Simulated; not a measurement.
# TiSe2, HSE06: a self-consistent calculation at fixed positions

Program: an electronic-structure code (development build), plane waves with its own PAW datasets. The cell is a crystal's, with a point defect. It was generated, and needn't be a real material.

## Input

Lengths are in Å, energies in eV and positions fractional. Keys for the starting density, mixing and convergence are left out.

```yaml
crystal:
  lattice:
    - [1.774253, 3.080985, 0.001603]
    - [-1.776299, 3.082166, -0.002074]
    - [-1.768345, 1.027241, 7.032337]
  atoms:
    - { symbol: Ti, position: [0.994111, 0.005824, 0.996668] }
    - { symbol: Se, position: [0.274971, 0.442775, 0.809401] }
    - { symbol: Se, position: [0.722256, 0.558757, 0.171696] }
kpoints:
  mp_grid: { grid: [4, 4, 2], shift: [0, 0, 0] }
magnetization:
  spin_polarized: false
scf:
  occupations: { method: cold, width: 0.1152 }
hamiltonian:
  pseudopotentials: { kind: paw }
  xc: hse06
basis:
  ecutwfc: 420
```

## Result

The hybrid ran on the mesh above. Its free energy and density were then corrected to a 6×6×3 mesh, by adding the change that a PBE run showed between the two meshes.

- Free energy: -13443.1002 eV per cell, -4481.0334 eV per atom (its zero depends on the PAW datasets)
- Valence electrons: 44
- k-points at the start of the run: 20
- Spin: not polarised

Electrons near each atom are the smooth valence density's integral over a sphere (radii in Å: Ti 1.40, Se 1.40). The spheres may overlap, only waves up to 11 Å⁻¹ are summed, and the values aren't ionic charges.

| Atom | Electrons |
|---|---|
| Ti 1 | 11.29 |
| Se 2 | 15.30 |
| Se 3 | 15.36 |

Long-wave Fourier components of the smooth valence density, as its integral over the cell times exp(-iG·r), in electrons:

| h k l | d, Å | Re | Im |
|---|---|---|---|
| 0 0 1 | 7.034 | 23.0 | 0.97 |
| 0 0 2 | 3.517 | -7.25 | -1.49 |
| 1 1 0 | 3.049 | 2.90 | -0.02 |
| 0 1 1 | 3.044 | 5.75 | -0.20 |
| 1 0 0 | 3.044 | 3.61 | 0.24 |
| 1 1 1 | 2.958 | -13.9 | -1.18 |
| 0 1 0 | 2.956 | -13.1 | -0.16 |
| 1 0 -1 | 2.951 | -13.7 | 1.17 |
| 1 1 -1 | 2.661 | 22.6 | -1.04 |
| 1 0 1 | 2.659 | 23.0 | 1.51 |
| 0 1 2 | 2.656 | 23.9 | 2.04 |
| 0 1 -1 | 2.489 | -7.60 | 0.52 |
| 1 1 2 | 2.489 | -5.69 | -1.19 |
| 1 0 -2 | 2.484 | -6.18 | 1.32 |

This state isn't known to be the ground state.
